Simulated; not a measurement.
# LaS2, HSE06: a self-consistent calculation at fixed positions

Program: an electronic-structure code (development build), plane waves with its own PAW datasets. The cell is a known structure type with other elements put in, then strained and with its atoms displaced. It was generated, and needn't be a real material.

## Input

Lengths are in Å, energies in eV and positions fractional. Keys for the starting density, mixing and convergence are left out.

```yaml
crystal:
  lattice:
    - [3.677897, -0.006579, 0.001734]
    - [-1.844646, 3.156286, -0.024699]
    - [0.003033, -0.048138, 6.421718]
  atoms:
    - { symbol: La, position: [0.994485, 0.02685, 0.015132] }
    - { symbol: S, position: [0.277902, 0.670067, 0.246456] }
    - { symbol: S, position: [0.651124, 0.34984, 0.779047] }
kpoints:
  mp_grid: { grid: [4, 4, 2], shift: [0, 0, 0] }
magnetization:
  spin_polarized: false
scf:
  occupations: { method: fermi_dirac }
hamiltonian:
  pseudopotentials: { kind: paw }
  xc: hse06
basis:
  ecutwfc: 420
```

## Result

The hybrid ran on the mesh above. Its free energy and density were then corrected to a 6×6×3 mesh, by adding the change that a PBE run showed between the two meshes.

- Free energy: -8061.2209 eV per cell, -2687.0736 eV per atom (its zero depends on the PAW datasets)
- Valence electrons: 23
- k-points at the start of the run: 20
- Spin: not polarised

Electrons near each atom are the smooth valence density's integral over a sphere (radii in Å: La 1.40, S 1.32). The spheres may overlap, only waves up to 11 Å⁻¹ are summed, and the values aren't ionic charges.

| Atom | Electrons |
|---|---|
| La 1 | 8.63 |
| S 2 | 5.47 |
| S 3 | 5.44 |

Long-wave Fourier components of the smooth valence density, as its integral over the cell times exp(-iG·r), in electrons:

| h k l | d, Å | Re | Im |
|---|---|---|---|
| 0 0 1 | 6.421 | 9.49 | -0.88 |
| 0 0 2 | 3.211 | -1.17 | 0.04 |
| 1 -1 0 | 3.182 | 1.13 | -0.05 |
| 1 0 0 | 3.172 | 2.25 | -0.35 |
| 0 1 0 | 3.153 | 1.17 | -0.55 |
| 1 -1 1 | 2.861 | 7.21 | 1.14 |
| 1 0 -1 | 2.852 | 7.64 | 1.72 |
| 0 1 -1 | 2.847 | -0.67 | -0.35 |
| 1 -1 -1 | 2.842 | -0.47 | -0.45 |
| 1 0 1 | 2.836 | -0.91 | -0.90 |
| 0 1 1 | 2.813 | 7.09 | -1.45 |
| 1 -1 2 | 2.269 | 4.38 | 0.32 |
| 0 1 -2 | 2.267 | 2.90 | 0.10 |
| 1 0 -2 | 2.264 | 3.73 | 1.18 |

This state isn't known to be the ground state.
